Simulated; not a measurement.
# PdSr2O3, a composed functional: a self-consistent calculation at fixed positions

Program: an electronic-structure code (development build), plane waves with its own PAW datasets. The cell is strained, with displaced atoms. It was generated, and needn't be a real material.

## Input

Lengths are in Å, energies in eV and positions fractional. Keys for the starting density, mixing and convergence are left out.

```yaml
crystal:
  lattice:
    - [0.016517, 3.866522, 0.01496]
    - [3.457021, 0.014659, -0.029532]
    - [1.79042, 1.91647, -6.210159]
  atoms:
    - { symbol: Pd, position: [0.50403, 0.024153, 0.98768] }
    - { symbol: Sr, position: [0.131906, 0.617073, 0.70864] }
    - { symbol: Sr, position: [0.858971, 0.356502, 0.307164] }
    - { symbol: O, position: [0.340938, 0.811735, 0.334261] }
    - { symbol: O, position: [0.664361, 0.170016, 0.69112] }
    - { symbol: O, position: [0.006936, 0.018655, 0.991951] }
kpoints:
  mp_grid: { grid: [3, 4, 2], shift: [0, 0, 0] }
magnetization:
  spin_polarized: false
scf:
  occupations: { method: gaussian, width: 0.1493 }
hamiltonian:
  pseudopotentials: { kind: paw }
  xc: { preset: r2scan0, exx: 0.109 }
basis:
  ecutwfc: 500
```

## Result

The hybrid ran on the mesh above. Its free energy and density were then corrected to a 5×5×3 mesh, by adding the change that an r2SCAN run showed between the two meshes.

- Free energy: -15805.5982 eV per cell, -2634.2664 eV per atom (its zero depends on the PAW datasets)
- Valence electrons: 56
- k-points at the start of the run: 14
- Spin: not polarised

Electrons near each atom are the smooth valence density's integral over a sphere (radii in Å: Pd 1.40, Sr 1.40, O 0.95). The spheres may overlap, only waves up to 11 Å⁻¹ are summed, and the values aren't ionic charges.

| Atom | Electrons |
|---|---|
| Pd 1 | 18.09 |
| Sr 2 | 8.28 |
| Sr 3 | 8.16 |
| O 4 | 5.71 |
| O 5 | 5.82 |
| O 6 | 5.86 |

Long-wave Fourier components of the smooth valence density, as the integral over the cell of the density times exp(-iG·r), in electrons:

| h k l | d, Å | Re | Im |
|---|---|---|---|
| 0 0 1 | 6.202 | 11.8 | 2.15 |
| 1 0 0 | 3.700 | -5.99 | 0.37 |
| 1 0 1 | 3.683 | -7.58 | -0.20 |
| 0 1 1 | 3.345 | 18.1 | -1.60 |
| 0 1 0 | 3.315 | 14.0 | -2.75 |
| 0 0 2 | 3.101 | 2.72 | 4.02 |
| 1 0 -1 | 2.835 | -5.90 | 0.64 |
| 1 0 2 | 2.813 | -6.38 | -2.11 |
| 0 1 2 | 2.675 | 14.3 | 0.65 |
| 0 1 -1 | 2.630 | 12.8 | -3.21 |
| 1 1 1 | 2.588 | -21.6 | 0.42 |
| 1 -1 0 | 2.566 | -21.5 | 0.03 |
| 1 1 2 | 2.395 | 0.26 | -0.28 |
| 1 -1 -1 | 2.386 | -0.63 | -0.35 |

This state isn't known to be the ground state.
